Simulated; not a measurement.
# CuPr3, PBE: a self-consistent calculation at fixed positions

Program: an electronic-structure code (development build), plane waves with its own PAW datasets. The cell is a known structure type with other elements put in, then strained and with its atoms displaced. It was generated, and needn't be a real material.

## Input

Lengths are in Å, energies in eV and positions fractional. Keys for the starting density, mixing and convergence are left out.

```yaml
crystal:
  lattice:
    - [4.742361, 0.079614, -0.026994]
    - [0.079614, 4.845403, 0.052572]
    - [-0.026994, 0.052572, 4.762924]
  atoms:
    - { symbol: Cu, position: [0.064549, 0.937021, 0.022641] }
    - { symbol: Pr, position: [0.054621, 0.510089, 0.461959] }
    - { symbol: Pr, position: [0.577402, 0.984509, 0.547223] }
    - { symbol: Pr, position: [0.560845, 0.442894, 0.98844] }
kpoints:
  mp_grid: { grid: [4, 4, 4], shift: [0.5, 0.0, 0.5] }
magnetization:
  spin_polarized: false
scf:
  occupations: { method: fermi_dirac }
  lower_state_search: "off"
hamiltonian:
  pseudopotentials: { kind: paw }
  xc: pbe
basis:
  ecutwfc: 420
```

## Result

- Free energy: -27427.1384 eV per cell, -6856.7846 eV per atom (its zero depends on the PAW datasets)
- Energy extrapolated to zero smearing: -27426.5944 eV per cell
- Valence electrons: 58
- k-points at the start of the run: 32
- Spin: not polarised

Electrons near each atom are the smooth valence density's integral over a sphere (radii in Å: Cu 1.40, Pr 1.40). The spheres may overlap, only waves up to 11 Å⁻¹ are summed, and the values aren't ionic charges.

| Atom | Electrons |
|---|---|
| Cu 1 | 18.31 |
| Pr 2 | 10.54 |
| Pr 3 | 10.54 |
| Pr 4 | 10.55 |

Long-wave Fourier components of the smooth valence density, as its integral over the cell times exp(-iG·r), in electrons:

| h k l | d, Å | Re | Im |
|---|---|---|---|
| 0 1 0 | 4.843 | 7.16 | 4.83 |
| 0 0 1 | 4.762 | 8.43 | -1.24 |
| 1 0 0 | 4.740 | 7.77 | -2.15 |
| 1 1 0 | 3.445 | 9.85 | 4.86 |
| 0 1 1 | 3.434 | 9.01 | 3.57 |
| 1 0 -1 | 3.380 | 9.95 | 1.21 |
| 0 1 -1 | 3.358 | 7.15 | 1.63 |
| 1 0 1 | 3.340 | 5.12 | -9.91 |
| 1 -1 0 | 3.332 | 3.89 | -10.0 |
| 1 1 1 | 2.801 | 27.7 | -5.88 |
| 1 1 -1 | 2.782 | 27.7 | -2.05 |
| 1 -1 -1 | 2.761 | 23.3 | -15.9 |
| 1 -1 1 | 2.700 | 19.5 | -17.9 |
| 0 2 0 | 2.421 | 19.6 | 12.0 |

This state isn't known to be the ground state.
